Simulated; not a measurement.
# Hg4Se4Zn4Cl4, PBE: a self-consistent calculation at fixed positions

Program: an electronic-structure code (development build), plane waves with its own PAW datasets. The cell is a known structure type with other elements put in, at an estimated volume. It was generated, and needn't be a real material.

## Input

Lengths are in Å, energies in eV and positions fractional. Keys for the starting density, mixing and convergence are left out.

```yaml
crystal:
  lattice:
    - [7.018699, 0.0, 0.0]
    - [0.0, 12.892579, 0.0]
    - [0.0, 0.0, 4.298099]
  atoms:
    - { symbol: Hg, position: [0.10824, 0.2606, 0.0] }
    - { symbol: Hg, position: [0.89176, 0.7394, 0.0] }
    - { symbol: Hg, position: [0.60824, 0.2394, 0.0] }
    - { symbol: Hg, position: [0.39176, 0.7606, 0.0] }
    - { symbol: Se, position: [0.3394, 0.1118, 0.0] }
    - { symbol: Se, position: [0.6606, 0.8882, 0.0] }
    - { symbol: Se, position: [0.8394, 0.3882, 0.0] }
    - { symbol: Se, position: [0.1606, 0.6118, 0.0] }
    - { symbol: Zn, position: [0.2445, 0.0461, 0.5] }
    - { symbol: Zn, position: [0.7555, 0.9539, 0.5] }
    - { symbol: Zn, position: [0.7445, 0.4539, 0.5] }
    - { symbol: Zn, position: [0.2555, 0.5461, 0.5] }
    - { symbol: Cl, position: [0.3545, 0.3767, 0.5] }
    - { symbol: Cl, position: [0.6455, 0.6233, 0.5] }
    - { symbol: Cl, position: [0.8545, 0.1233, 0.5] }
    - { symbol: Cl, position: [0.1455, 0.8767, 0.5] }
kpoints:
  mp_grid: { grid: [3, 2, 4], shift: [0.0, 0.0, 0.0] }
magnetization:
  spin_polarized: false
scf:
  occupations: { method: fermi_dirac }
  lower_state_search: "off"
hamiltonian:
  pseudopotentials: { kind: paw }
  xc: pbe
basis:
  ecutwfc: 420
```

## Result

- Free energy: -94728.4191 eV per cell, -5920.5262 eV per atom (its zero depends on the PAW datasets)
- Energy extrapolated to zero smearing: -94728.3113 eV per cell
- Valence electrons: 220
- k-points at the start of the run: 12
- Spin: not polarised

Electrons near each atom are the smooth valence density's integral over a sphere (radii in Å: Hg 1.40, Se 1.40, Zn 1.40, Cl 1.28). The spheres may overlap, only waves up to 11 Å⁻¹ are summed, and the values aren't ionic charges.

| Atom | Electrons |
|---|---|
| Hg 1 | 18.64 |
| Hg 2 | 18.64 |
| Hg 3 | 18.64 |
| Hg 4 | 18.64 |
| Se 5 | 15.20 |
| Se 6 | 15.20 |
| Se 7 | 15.20 |
| Se 8 | 15.20 |
| Zn 9 | 11.30 |
| Zn 10 | 11.30 |
| Zn 11 | 11.30 |
| Zn 12 | 11.30 |
| Cl 13 | 6.21 |
| Cl 14 | 6.21 |
| Cl 15 | 6.21 |
| Cl 16 | 6.21 |

Long-wave Fourier components of the smooth valence density, as its integral over the cell times exp(-iG·r), in electrons:

| h k l | d, Å | Re | Im |
|---|---|---|---|
| 0 2 0 | 6.446 | -24.1 | 0.00 |
| 1 1 0 | 6.164 | -15.2 | 0.00 |
| 1 -1 0 | 6.164 | -15.2 | 0.00 |
| 1 2 0 | 4.748 | -44.7 | 0.00 |
| 1 -2 0 | 4.748 | 44.7 | 0.00 |
| 0 0 1 | 4.298 | 55.4 | 0.00 |
| 1 3 0 | 3.665 | 15.4 | 0.00 |
| 1 -3 0 | 3.665 | 15.4 | 0.00 |
| 0 2 1 | 3.576 | -79.2 | 0.00 |
| 0 2 -1 | 3.576 | -79.2 | 0.00 |
| 1 1 1 | 3.526 | -30.9 | 0.00 |
| 1 1 -1 | 3.526 | -30.9 | 0.00 |
| 1 -1 1 | 3.526 | -30.9 | 0.00 |
| 1 -1 -1 | 3.526 | -30.9 | 0.00 |

This state isn't known to be the ground state.
